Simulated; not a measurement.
# Pt2H2Yb, r2SCAN: a self-consistent calculation at fixed positions

Program: an electronic-structure code (development build), plane waves with its own PAW datasets. The cell is a known structure type with other elements put in, then strained and with its atoms displaced. It was generated, and needn't be a real material.

## Input

Lengths are in Å, energies in eV and positions fractional. Keys for the starting density, mixing and convergence are left out.

```yaml
crystal:
  lattice:
    - [3.930892, 0.192568, -0.022899]
    - [-1.798677, 3.232879, -0.090829]
    - [-0.023378, -0.120572, 4.210441]
  atoms:
    - { symbol: Pt, position: [0.3084, 0.649902, 0.521025] }
    - { symbol: Pt, position: [0.620557, 0.325355, 0.468832] }
    - { symbol: H, position: [0.750049, 0.339382, 0.003394] }
    - { symbol: H, position: [0.335967, 0.713524, 0.980444] }
    - { symbol: Yb, position: [0.004914, 0.954248, 0.98582] }
kpoints:
  mp_grid: { grid: [5, 5, 4], shift: [0.5, 0.5, 0.0] }
magnetization:
  spin_polarized: false
scf:
  occupations: { method: fermi_dirac }
  lower_state_search: standard
hamiltonian:
  pseudopotentials: { kind: paw }
  xc: r2scan
basis:
  ecutwfc: 500
```

## Result

- Free energy: -38908.9185 eV per cell, -7781.7837 eV per atom (its zero depends on the PAW datasets)
- Energy extrapolated to zero smearing: -38908.8651 eV per cell
- Valence electrons: 62
- k-points at the start of the run: 51
- Spin: not polarised

Electrons near each atom are the smooth valence density's integral over a sphere (radii in Å: Pt 1.40, H 0.66, Yb 1.40). The spheres may overlap, only waves up to 11 Å⁻¹ are summed, and the values aren't ionic charges.

| Atom | Electrons |
|---|---|
| Pt 1 | 18.16 |
| Pt 2 | 18.12 |
| H 3 | 0.67 |
| H 4 | 0.69 |
| Yb 5 | 22.33 |

Long-wave Fourier components of the smooth valence density, as its integral over the cell times exp(-iG·r), in electrons:

| h k l | d, Å | Re | Im |
|---|---|---|---|
| 0 0 1 | 4.205 | -6.24 | 0.94 |
| 1 0 0 | 3.527 | 4.15 | -3.50 |
| 0 1 0 | 3.313 | 3.76 | 4.08 |
| 1 -1 0 | 3.235 | 5.56 | -6.71 |
| 1 0 -1 | 2.753 | 23.2 | -0.16 |
| 0 1 -1 | 2.680 | 27.3 | 3.70 |
| 1 0 1 | 2.654 | 27.6 | 4.25 |
| 1 -1 1 | 2.593 | 18.3 | -2.50 |
| 1 -1 -1 | 2.536 | 22.7 | -4.52 |
| 0 1 1 | 2.531 | 19.9 | 6.20 |
| 0 0 2 | 2.102 | 26.3 | 3.12 |
| 1 1 0 | 2.010 | 24.7 | 6.47 |
| 2 -1 0 | 1.958 | 22.9 | 0.20 |
| 1 1 -1 | 1.855 | 0.88 | -1.49 |

This state isn't known to be the ground state.
